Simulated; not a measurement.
# KAuF6, Hartree-Fock: a self-consistent calculation at fixed positions

Program: an electronic-structure code (development build), plane waves with its own PAW datasets. The cell is strained, with displaced atoms. It was generated, and needn't be a real material.

## Input

Lengths are in Å, energies in eV and positions fractional. Keys for the starting density, mixing and convergence are left out.

```yaml
crystal:
  lattice:
    - [3.754027, 2.185366, 2.481353]
    - [-3.82158, 2.23445, 2.541631]
    - [0.008731, -4.376342, 2.472911]
  atoms:
    - { symbol: K, position: [0.5181, 0.500244, 0.511577] }
    - { symbol: Au, position: [0.994359, 0.006003, 0.996528] }
    - { symbol: F, position: [0.283702, 0.279276, 0.952445] }
    - { symbol: F, position: [0.955482, 0.278504, 0.271972] }
    - { symbol: F, position: [0.28481, 0.948063, 0.273445] }
    - { symbol: F, position: [0.05775, 0.732805, 0.733552] }
    - { symbol: F, position: [0.729437, 0.713904, 0.062071] }
    - { symbol: F, position: [0.712682, 0.038172, 0.713571] }
kpoints:
  mp_grid: { grid: [2, 2, 2], shift: [0, 0, 0] }
magnetization:
  spin_polarized: false
scf:
  occupations: { method: fermi_dirac }
hamiltonian:
  pseudopotentials: { kind: paw }
  xc: hf
basis:
  ecutwfc: 420
```

## Result

The hybrid ran on the mesh above. Its free energy and density were then corrected to a 4×4×4 mesh, by adding the change that a PBE run showed between the two meshes.

- Free energy: -19330.0523 eV per cell, -2416.2565 eV per atom (its zero depends on the PAW datasets)
- Valence electrons: 70
- k-points at the start of the run: 8
- Spin: not polarised

Electrons near each atom are the smooth valence density's integral over a sphere (radii in Å: K 1.40, Au 1.40, F 0.96). The spheres may overlap, only waves up to 11 Å⁻¹ are summed, and the values aren't ionic charges.

| Atom | Electrons |
|---|---|
| K 1 | 7.79 |
| Au 2 | 18.46 |
| F 3 | 6.76 |
| F 4 | 6.82 |
| F 5 | 6.76 |
| F 6 | 6.82 |
| F 7 | 6.76 |
| F 8 | 6.79 |

Long-wave Fourier components of the smooth valence density, as the integral over the cell of the density times exp(-iG·r), in electrons:

| h k l | d, Å | Re | Im |
|---|---|---|---|
| 0 1 0 | 5.003 | 16.0 | 0.02 |
| 0 0 1 | 4.919 | 16.3 | 0.17 |
| 1 0 0 | 4.904 | 15.2 | 0.84 |
| 0 1 -1 | 3.820 | 19.5 | -1.00 |
| 1 -1 0 | 3.787 | 19.8 | -0.25 |
| 1 0 -1 | 3.777 | 20.0 | -0.36 |
| 1 1 0 | 3.273 | 9.31 | -0.56 |
| 0 1 1 | 3.261 | 8.91 | 0.07 |
| 1 0 1 | 3.232 | 10.9 | -1.16 |
| 1 1 -1 | 3.027 | 19.1 | -0.79 |
| 1 -1 -1 | 3.002 | 17.7 | -0.30 |
| 1 -1 1 | 3.000 | 18.2 | 0.63 |
| 0 2 0 | 2.501 | 3.30 | 0.26 |
| 1 1 1 | 2.498 | -24.0 | 1.63 |

This state isn't known to be the ground state.
